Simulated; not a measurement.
# Cl8SbI3, r2SCAN: a self-consistent calculation at fixed positions

Program: an electronic-structure code (development build), plane waves with its own PAW datasets. The cell matches entry 7222890 of the Crystallography Open Database, at 1.011 times its volume per atom.

## Input

Lengths are in Å, energies in eV and positions fractional. Keys for the starting density, mixing and convergence are left out.

```yaml
crystal:
  lattice:
    - [7.052549, 0.0, 0.0]
    - [1.036073, 6.999367, 0.0]
    - [0.967314, 0.079669, 7.689055]
  atoms:
    - { symbol: Cl, position: [0.50023, 0.24321, 0.91687] }
    - { symbol: Cl, position: [0.49977, 0.75679, 0.08313] }
    - { symbol: Cl, position: [0.83411, 0.22296, 0.49312] }
    - { symbol: Cl, position: [0.16589, 0.77704, 0.50688] }
    - { symbol: Cl, position: [0.71984, 0.70372, 0.43366] }
    - { symbol: Cl, position: [0.28016, 0.29628, 0.56634] }
    - { symbol: Sb, position: [0.0, 0.5, 0.5] }
    - { symbol: I, position: [0.0, 0.0, 0.0] }
    - { symbol: I, position: [0.65577, 0.2333, 0.16952] }
    - { symbol: I, position: [0.34423, 0.7667, 0.83048] }
    - { symbol: Cl, position: [0.10925, 0.46646, 0.20112] }
    - { symbol: Cl, position: [0.89075, 0.53354, 0.79888] }
kpoints:
  mp_grid: { grid: [3, 3, 3], shift: [0.0, 0.0, 0.0] }
magnetization:
  spin_polarized: false
scf:
  occupations: { method: fermi_dirac, width: 0.1376 }
  lower_state_search: "off"
hamiltonian:
  pseudopotentials: { kind: paw }
  xc: r2scan
basis:
  ecutwfc: 500
```

## Result

- Free energy: -37757.7500 eV per cell, -3146.4792 eV per atom (its zero depends on the PAW datasets)
- Energy extrapolated to zero smearing: -37757.7471 eV per cell
- Valence electrons: 122
- k-points at the start of the run: 14
- Spin: not polarised

Electrons near each atom are the smooth valence density's integral over a sphere (radii in Å: Cl 1.28, Sb 1.40, I 1.40). The spheres may overlap, only waves up to 11 Å⁻¹ are summed, and the values aren't ionic charges.

| Atom | Electrons |
|---|---|
| Cl 1 | 6.17 |
| Cl 2 | 6.17 |
| Cl 3 | 6.20 |
| Cl 4 | 6.20 |
| Cl 5 | 6.22 |
| Cl 6 | 6.22 |
| Sb 7 | 13.18 |
| I 8 | 14.97 |
| I 9 | 14.95 |
| I 10 | 14.95 |
| Cl 11 | 6.23 |
| Cl 12 | 6.23 |

Long-wave Fourier components of the smooth valence density, as the integral over the cell of the density times exp(-iG·r), in electrons:

| h k l | d, Å | Re | Im |
|---|---|---|---|
| 0 0 1 | 7.689 | 7.57 | 0.00 |
| 0 1 0 | 6.999 | -7.78 | 0.00 |
| 1 0 0 | 6.924 | 12.6 | 0.00 |
| 1 0 1 | 5.489 | 1.90 | 0.00 |
| 1 1 0 | 5.321 | 13.3 | 0.00 |
| 0 1 1 | 5.203 | 8.61 | 0.00 |
| 0 1 -1 | 5.149 | 42.0 | 0.00 |
| 1 0 -1 | 4.859 | -33.0 | 0.00 |
| 1 -1 0 | 4.602 | -25.5 | 0.00 |
| 1 1 1 | 4.599 | 41.7 | 0.00 |
| 1 1 -1 | 4.181 | 16.9 | 0.00 |
| 1 -1 1 | 4.085 | 10.4 | 0.00 |
| 0 0 2 | 3.845 | 21.8 | 0.00 |
| 1 -1 -1 | 3.826 | 7.28 | 0.00 |

This state isn't known to be the ground state.
